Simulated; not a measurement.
# Sr2CdN2, PBE: a self-consistent calculation at fixed positions

Program: an electronic-structure code (development build), plane waves with its own PAW datasets. The cell is a known structure type with other elements put in, then strained and with its atoms displaced. It was generated, and needn't be a real material.

## Input

Lengths are in Å, energies in eV and positions fractional. Keys for the starting density, mixing and convergence are left out.

```yaml
crystal:
  lattice:
    - [0.03486, 4.184976, 0.010931]
    - [4.036222, 0.03486, 0.036152]
    - [1.974917, 2.091587, -6.75894]
  atoms:
    - { symbol: Sr, position: [0.341468, 0.34435, 0.303108] }
    - { symbol: Sr, position: [0.692316, 0.650949, 0.668133] }
    - { symbol: Cd, position: [0.96785, 0.966143, 0.012829] }
    - { symbol: "N", position: [0.15079, 0.142317, 0.710386] }
    - { symbol: "N", position: [0.906532, 0.919973, 0.280946] }
kpoints:
  mp_grid: { grid: [5, 5, 3], shift: [0.5, 0.5, 0.5] }
magnetization:
  spin_polarized: false
scf:
  occupations: { method: fermi_dirac, width: 0.0593 }
  lower_state_search: "off"
hamiltonian:
  pseudopotentials: { kind: paw }
  xc: pbe
basis:
  ecutwfc: 420
```

## Result

- Free energy: -16111.9719 eV per cell, -3222.3944 eV per atom (its zero depends on the PAW datasets)
- Energy extrapolated to zero smearing: -16111.9718 eV per cell
- Valence electrons: 50
- k-points at the start of the run: 38
- Spin: not polarised

Electrons near each atom are the smooth valence density's integral over a sphere (radii in Å: Sr 1.40, Cd 1.40, N 1.02). The spheres may overlap, only waves up to 11 Å⁻¹ are summed, and the values aren't ionic charges.

| Atom | Electrons |
|---|---|
| Sr 1 | 8.04 |
| Sr 2 | 8.02 |
| Cd 3 | 19.26 |
| N 4 | 4.61 |
| N 5 | 4.78 |

Long-wave Fourier components of the smooth valence density, as its integral over the cell times exp(-iG·r), in electrons:

| h k l | d, Å | Re | Im |
|---|---|---|---|
| 0 0 1 | 6.782 | 9.24 | -2.10 |
| 1 0 0 | 4.004 | 16.0 | 2.65 |
| 1 0 1 | 3.993 | 12.3 | 1.35 |
| 0 1 0 | 3.887 | 14.7 | 1.94 |
| 0 1 1 | 3.849 | 13.0 | 0.75 |
| 0 0 2 | 3.391 | 0.17 | -3.97 |
| 1 0 -1 | 3.079 | 16.6 | 3.19 |
| 1 0 2 | 3.063 | 16.1 | 2.11 |
| 0 1 -1 | 3.038 | 16.7 | 4.47 |
| 0 1 2 | 2.984 | 15.8 | 3.45 |
| 1 1 1 | 2.929 | 27.4 | 2.11 |
| 1 -1 0 | 2.881 | 28.3 | -1.08 |
| 1 1 0 | 2.706 | 8.04 | 5.16 |
| 1 1 2 | 2.673 | 5.95 | 3.83 |

This state isn't known to be the ground state.
